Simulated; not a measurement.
# Pb, a composed functional: a self-consistent calculation at fixed positions

Program: an electronic-structure code (development build), plane waves with its own PAW datasets. The system is an isolated atom, molecule or cluster in a periodic box.

## Input

Lengths are in Å, energies in eV and positions fractional. Keys for the starting density, mixing and convergence are left out.

```yaml
crystal:
  lattice:
    - [10.32633, 0.0, 0.0]
    - [0.0, 10.466573, 0.0]
    - [0.0, 0.0, 10.306106]
  atoms:
    - { symbol: Pb, position: [0.5, 0.5, 0.5], spin: 2.0 }
kpoints:
  mp_grid: { grid: [1, 1, 1], shift: [0.0, 0.0, 0.0] }
magnetization:
  spin_polarized: true
scf:
  occupations: { method: fermi_dirac }
hamiltonian:
  pseudopotentials: { kind: paw }
  xc: { exchange: r2scan, correlation: pbe }
basis:
  ecutwfc: 500
```

## Result

- Free energy: -11916.1207 eV per cell, -11916.1207 eV per atom (its zero depends on the PAW datasets)
- Energy extrapolated to zero smearing: -11916.1043 eV per cell
- Valence electrons: 14
- k-points at the start of the run: 1 (the crystal's symmetry wasn't imposed)
- Spin: collinear
- Total spin moment of the cell: about 2.0 μB

Electrons near each atom are the smooth valence density's integral over a sphere (radii in Å: Pb 1.40). The spheres may overlap, only waves up to 11 Å⁻¹ are summed, and the values aren't ionic charges. The spin moments are the program's own, from other spheres that don't overlap.

| Atom | Electrons | Spin moment, μB |
|---|---|---|
| Pb 1 | 11.86 | 2.00 |

Long-wave Fourier components of the smooth valence density, as its integral over the cell times exp(-iG·r), in electrons:

| h k l | d, Å | Re | Im |
|---|---|---|---|
| 0 1 0 | 10.467 | -13.1 | 0.00 |
| 1 0 0 | 10.326 | -13.1 | 0.00 |
| 0 0 1 | 10.306 | -13.1 | 0.00 |
| 1 1 0 | 7.351 | 12.4 | 0.00 |
| 1 -1 0 | 7.351 | 12.2 | 0.00 |
| 0 1 1 | 7.344 | 12.2 | 0.00 |
| 0 1 -1 | 7.344 | 12.4 | 0.00 |
| 1 0 1 | 7.295 | 12.2 | 0.00 |
| 1 0 -1 | 7.295 | 12.4 | 0.00 |
| 1 1 1 | 5.985 | -11.5 | 0.00 |
| 1 1 -1 | 5.985 | -11.9 | 0.00 |
| 1 -1 1 | 5.985 | -11.5 | 0.00 |
| 1 -1 -1 | 5.985 | -11.5 | 0.00 |
| 0 2 0 | 5.233 | 11.0 | 0.00 |

This state isn't known to be the ground state.
